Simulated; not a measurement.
# Si2DyPt3, r2SCAN +U: a self-consistent calculation at fixed positions

Program: an electronic-structure code (development build), plane waves with its own PAW datasets. The cell is a known structure type with other elements put in, then strained and with its atoms displaced. It was generated, and needn't be a real material.

## Input

Lengths are in Å, energies in eV and positions fractional. Keys for the starting density, mixing and convergence are left out.

```yaml
crystal:
  lattice:
    - [5.562048, -0.043598, -0.100182]
    - [-2.818781, 4.875792, 0.117517]
    - [-0.064663, 0.050254, 3.639624]
  atoms:
    - { symbol: Si, position: [0.34765, 0.690999, 0.046504] }
    - { symbol: Si, position: [0.659015, 0.335064, 0.00854] }
    - { symbol: Dy, position: [0.021683, 0.038303, 0.985327], spin: 5.0 }
    - { symbol: Pt, position: [0.502603, 0.024308, 0.52295] }
    - { symbol: Pt, position: [0.480602, 0.490391, 0.534804] }
    - { symbol: Pt, position: [0.98413, 0.495712, 0.513426] }
kpoints:
  mp_grid: { grid: [4, 4, 5], shift: [0.5, 0.5, 0.0] }
magnetization:
  spin_polarized: true
scf:
  occupations: { method: fermi_dirac, width: 0.0514 }
hamiltonian:
  pseudopotentials: { kind: paw }
  xc: r2scan
  hubbard:
    projectors: all-electron-ortho-atomic
    sites: [{ species: Dy, l: f, u: 4.04, j: 0.69 }]
basis:
  ecutwfc: 500
```

## Result

- Free energy: -49511.9063 eV per cell, -8251.9844 eV per atom (its zero depends on the PAW datasets)
- Energy extrapolated to zero smearing: -49511.8827 eV per cell
- Valence electrons: 82
- k-points at the start of the run: 40
- Spin: collinear
- Total spin moment of the cell: about 4.4 μB

Electrons near each atom are the smooth valence density's integral over a sphere (radii in Å: Si 1.40, Dy 1.40, Pt 1.40). The spheres may overlap, only waves up to 11 Å⁻¹ are summed, and the values aren't ionic charges. The spin moments are the program's own, from other spheres that don't overlap.

| Atom | Electrons | Spin moment, μB |
|---|---|---|
| Si 1 | 3.94 | 0.00 |
| Si 2 | 4.26 | 0.00 |
| Dy 3 | 17.87 | 4.33 |
| Pt 4 | 17.47 | 0.01 |
| Pt 5 | 17.41 | 0.01 |
| Pt 6 | 17.36 | 0.01 |

Eigenvalues of the Hubbard occupation matrices (spin up; spin down):

- Dy 3 4f: 0.99 1.00 1.00 1.00 1.00 1.00 1.00; 0.00 0.00 0.00 0.00 0.70 0.98 0.99

Long-wave Fourier components of the smooth valence density, as its integral over the cell times exp(-iG·r), in electrons:

| h k l | d, Å | Re | Im |
|---|---|---|---|
| 1 -1 0 | 4.855 | -0.80 | -0.61 |
| 0 1 0 | 4.852 | -1.16 | -7.26 |
| 1 0 0 | 4.793 | -1.23 | -2.25 |
| 0 0 1 | 3.637 | -20.0 | 6.40 |
| 1 -1 -1 | 2.975 | 22.1 | 1.51 |
| 0 1 1 | 2.949 | 22.8 | -0.86 |
| 1 0 -1 | 2.921 | 21.4 | 0.00 |
| 1 0 1 | 2.874 | 21.3 | -3.16 |
| 0 1 -1 | 2.873 | 20.5 | -0.02 |
| 1 -1 1 | 2.850 | 21.7 | 3.92 |
| 1 -2 0 | 2.814 | 3.12 | 1.88 |
| 2 -1 0 | 2.780 | 3.61 | -2.74 |
| 1 1 0 | 2.778 | 2.55 | -2.35 |
| 2 -2 0 | 2.427 | 35.2 | 6.81 |

A later search on this cell and these settings reached a state 1.2 meV per atom lower, so the state above isn't the ground state. An open f shell has many self-consistent states, and a run often ends in a higher one.
